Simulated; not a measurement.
# TlPr3, PBE: a self-consistent calculation at fixed positions

Program: an electronic-structure code (development build), plane waves with its own PAW datasets. The cell is strained, with displaced atoms. It was generated, and needn't be a real material.

## Input

Lengths are in Å, energies in eV and positions fractional. Keys for the starting density, mixing and convergence are left out.

```yaml
crystal:
  lattice:
    - [5.003506, -0.007652, 0.009656]
    - [-0.007652, 4.939795, -0.020477]
    - [0.009656, -0.020477, 5.007878]
  atoms:
    - { symbol: Tl, position: [0.975838, 0.013115, 0.007579] }
    - { symbol: Pr, position: [0.08015, 0.499047, 0.501979] }
    - { symbol: Pr, position: [0.566825, 0.995219, 0.533002] }
    - { symbol: Pr, position: [0.539381, 0.458237, 0.00107] }
kpoints:
  mp_grid: { grid: [4, 4, 4], shift: [0.0, 0.5, 0.0] }
magnetization:
  spin_polarized: false
scf:
  occupations: { method: fermi_dirac }
  lower_state_search: "off"
hamiltonian:
  pseudopotentials: { kind: paw }
  xc: pbe
basis:
  ecutwfc: 420
```

## Result

- Free energy: -32246.7811 eV per cell, -8061.6953 eV per atom (its zero depends on the PAW datasets)
- Energy extrapolated to zero smearing: -32246.1851 eV per cell
- Valence electrons: 52
- k-points at the start of the run: 32
- Spin: not polarised

Electrons near each atom are the smooth valence density's integral over a sphere (radii in Å: Tl 1.40, Pr 1.40). The spheres may overlap, only waves up to 11 Å⁻¹ are summed, and the values aren't ionic charges.

| Atom | Electrons |
|---|---|
| Tl 1 | 11.40 |
| Pr 2 | 10.48 |
| Pr 3 | 10.51 |
| Pr 4 | 10.51 |

Long-wave Fourier components of the smooth valence density, as its integral over the cell times exp(-iG·r), in electrons:

| h k l | d, Å | Re | Im |
|---|---|---|---|
| 0 0 1 | 5.008 | 1.09 | 1.50 |
| 1 0 0 | 5.003 | 0.71 | 3.14 |
| 0 1 0 | 4.940 | 1.20 | -3.04 |
| 1 0 1 | 3.546 | 1.07 | 1.91 |
| 1 0 -1 | 3.533 | 2.04 | 5.03 |
| 0 1 -1 | 3.531 | 1.75 | -3.56 |
| 1 -1 0 | 3.521 | 1.78 | 4.81 |
| 1 1 0 | 3.510 | 2.67 | 6.50 |
| 0 1 1 | 3.502 | 1.61 | -1.60 |
| 1 -1 1 | 2.892 | 19.8 | -7.22 |
| 1 1 -1 | 2.878 | 21.5 | -2.52 |
| 1 1 1 | 2.870 | 20.6 | -5.28 |
| 1 -1 -1 | 2.869 | 20.4 | -4.43 |
| 0 0 2 | 2.504 | 17.5 | -2.37 |

This state isn't known to be the ground state.
